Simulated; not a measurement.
# BaAg2In2, r2SCAN0: a self-consistent calculation at fixed positions

Program: an electronic-structure code (development build), plane waves with its own PAW datasets. The cell is a known structure type with other elements put in, then strained and with its atoms displaced. It was generated, and needn't be a real material.

## Input

Lengths are in Å, energies in eV and positions fractional. Keys for the starting density, mixing and convergence are left out.

```yaml
crystal:
  lattice:
    - [0.011744, 4.875897, -0.006762]
    - [4.892133, 0.011744, -0.006434]
    - [2.459529, 2.451798, -5.81171]
  atoms:
    - { symbol: Ba, position: [0.022191, 0.024845, 0.963904] }
    - { symbol: Ag, position: [0.748932, 0.2272, 0.489805] }
    - { symbol: Ag, position: [0.23625, 0.737156, 0.512874] }
    - { symbol: In, position: [0.366552, 0.390233, 0.246752] }
    - { symbol: In, position: [0.644813, 0.63638, 0.733629] }
kpoints:
  mp_grid: { grid: [2, 2, 2], shift: [0, 0, 0] }
magnetization:
  spin_polarized: false
scf:
  occupations: { method: fermi_dirac, width: 0.0242 }
hamiltonian:
  pseudopotentials: { kind: paw }
  xc: r2scan0
basis:
  ecutwfc: 500
```

## Result

The hybrid ran on the mesh above. Its free energy and density were then corrected to a 4×4×3 mesh, by adding the change that an r2SCAN run showed between the two meshes.

- Free energy: -32396.2472 eV per cell, -6479.2494 eV per atom (its zero depends on the PAW datasets)
- Valence electrons: 74
- k-points at the start of the run: 8
- Spin: not polarised

Electrons near each atom are the smooth valence density's integral over a sphere (radii in Å: Ba 1.40, Ag 1.40, In 1.40). The spheres may overlap, only waves up to 11 Å⁻¹ are summed, and the values aren't ionic charges.

| Atom | Electrons |
|---|---|
| Ba 1 | 7.33 |
| Ag 2 | 18.10 |
| Ag 3 | 18.11 |
| In 4 | 11.45 |
| In 5 | 11.53 |

Long-wave Fourier components of the smooth valence density, as its integral over the cell times exp(-iG·r), in electrons:

| h k l | d, Å | Re | Im |
|---|---|---|---|
| 0 0 1 | 5.805 | -27.7 | 1.85 |
| 0 1 1 | 4.512 | -10.8 | 0.36 |
| 0 1 0 | 4.504 | -7.50 | 0.40 |
| 1 0 1 | 4.500 | -7.86 | 0.16 |
| 1 0 0 | 4.491 | -5.72 | -0.29 |
| 1 1 1 | 3.462 | -6.27 | -5.43 |
| 1 -1 0 | 3.445 | -6.58 | 2.69 |
| 0 1 2 | 3.039 | 19.5 | 1.89 |
| 1 0 2 | 3.035 | 11.2 | 1.91 |
| 0 1 -1 | 3.031 | 15.2 | -2.76 |
| 1 0 -1 | 3.027 | 12.3 | -2.55 |
| 1 1 2 | 2.978 | 27.9 | 4.06 |
| 1 1 0 | 2.968 | 26.8 | 3.16 |
| 1 -1 1 | 2.963 | 29.1 | -0.98 |

This state isn't known to be the ground state.
